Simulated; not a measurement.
# O2Br3Li7, a composed functional: a self-consistent calculation at fixed positions

Program: an electronic-structure code (development build), plane waves with its own PAW datasets. The cell is strained, with displaced atoms. It was generated, and needn't be a real material.

## Input

Lengths are in Å, energies in eV and positions fractional. Keys for the starting density, mixing and convergence are left out.

```yaml
crystal:
  lattice:
    - [-0.056308, 4.118094, -0.081146]
    - [4.093811, -0.056308, -0.011431]
    - [2.049362, 2.248188, -11.187577]
  atoms:
    - { symbol: O, position: [0.10393, 0.111826, 0.810973] }
    - { symbol: O, position: [0.903741, 0.916921, 0.181275] }
    - { symbol: Br, position: [0.29177, 0.305328, 0.370515] }
    - { symbol: Br, position: [0.673969, 0.68244, 0.625598] }
    - { symbol: Li, position: [0.599595, 0.077867, 0.817672] }
    - { symbol: Li, position: [0.091448, 0.599894, 0.809593] }
    - { symbol: Li, position: [0.391444, 0.895294, 0.195536] }
    - { symbol: Li, position: [0.911613, 0.393872, 0.196806] }
    - { symbol: Li, position: [0.025584, 0.015285, 0.001554] }
    - { symbol: Br, position: [0.519349, 0.490921, 0.998755] }
    - { symbol: Li, position: [0.166661, 0.219291, 0.624687] }
    - { symbol: Li, position: [0.788878, 0.804783, 0.377194] }
kpoints:
  mp_grid: { grid: [5, 5, 2], shift: [0.0, 0.5, 0.5] }
magnetization:
  spin_polarized: false
scf:
  occupations: { method: fermi_dirac, width: 0.0137 }
  lower_state_search: "off"
hamiltonian:
  pseudopotentials: { kind: paw }
  xc: { exchange: r2scan, correlation: pbe }
basis:
  ecutwfc: 500
```

## Result

- Free energy: -10967.0000 eV per cell, -913.9167 eV per atom (its zero depends on the PAW datasets)
- Energy extrapolated to zero smearing: -10967.0000 eV per cell
- Valence electrons: 54
- k-points at the start of the run: 25
- Spin: not polarised

Electrons near each atom are the smooth valence density's integral over a sphere (radii in Å: O 0.95, Br 1.40, Li 1.40). The spheres may overlap, only waves up to 11 Å⁻¹ are summed, and the values aren't ionic charges.

| Atom | Electrons |
|---|---|
| O 1 | 5.67 |
| O 2 | 5.67 |
| Br 3 | 6.17 |
| Br 4 | 6.16 |
| Li 5 | 2.87 |
| Li 6 | 2.92 |
| Li 7 | 2.87 |
| Li 8 | 2.91 |
| Li 9 | 2.87 |
| Br 10 | 6.17 |
| Li 11 | 2.60 |
| Li 12 | 2.53 |

Long-wave Fourier components of the smooth valence density, as its integral over the cell times exp(-iG·r), in electrons:

| h k l | d, Å | Re | Im |
|---|---|---|---|
| 0 0 1 | 11.135 | 5.10 | -0.05 |
| 0 0 2 | 5.567 | -7.53 | 0.04 |
| 1 0 1 | 4.075 | 4.81 | -0.15 |
| 0 1 1 | 4.030 | 5.46 | -1.34 |
| 0 1 0 | 4.021 | 4.65 | -1.24 |
| 1 0 0 | 4.018 | 5.25 | -0.26 |
| 0 0 3 | 3.712 | -2.46 | 0.19 |
| 1 0 2 | 3.660 | -0.13 | 0.58 |
| 0 1 2 | 3.594 | 0.00 | 0.34 |
| 0 1 -1 | 3.574 | 0.12 | 0.25 |
| 1 0 -1 | 3.540 | -0.49 | 0.49 |
| 1 0 3 | 3.083 | -12.6 | -0.98 |
| 0 1 3 | 3.023 | -12.4 | -1.03 |
| 0 1 -2 | 3.004 | -11.9 | 0.34 |

This state isn't known to be the ground state.
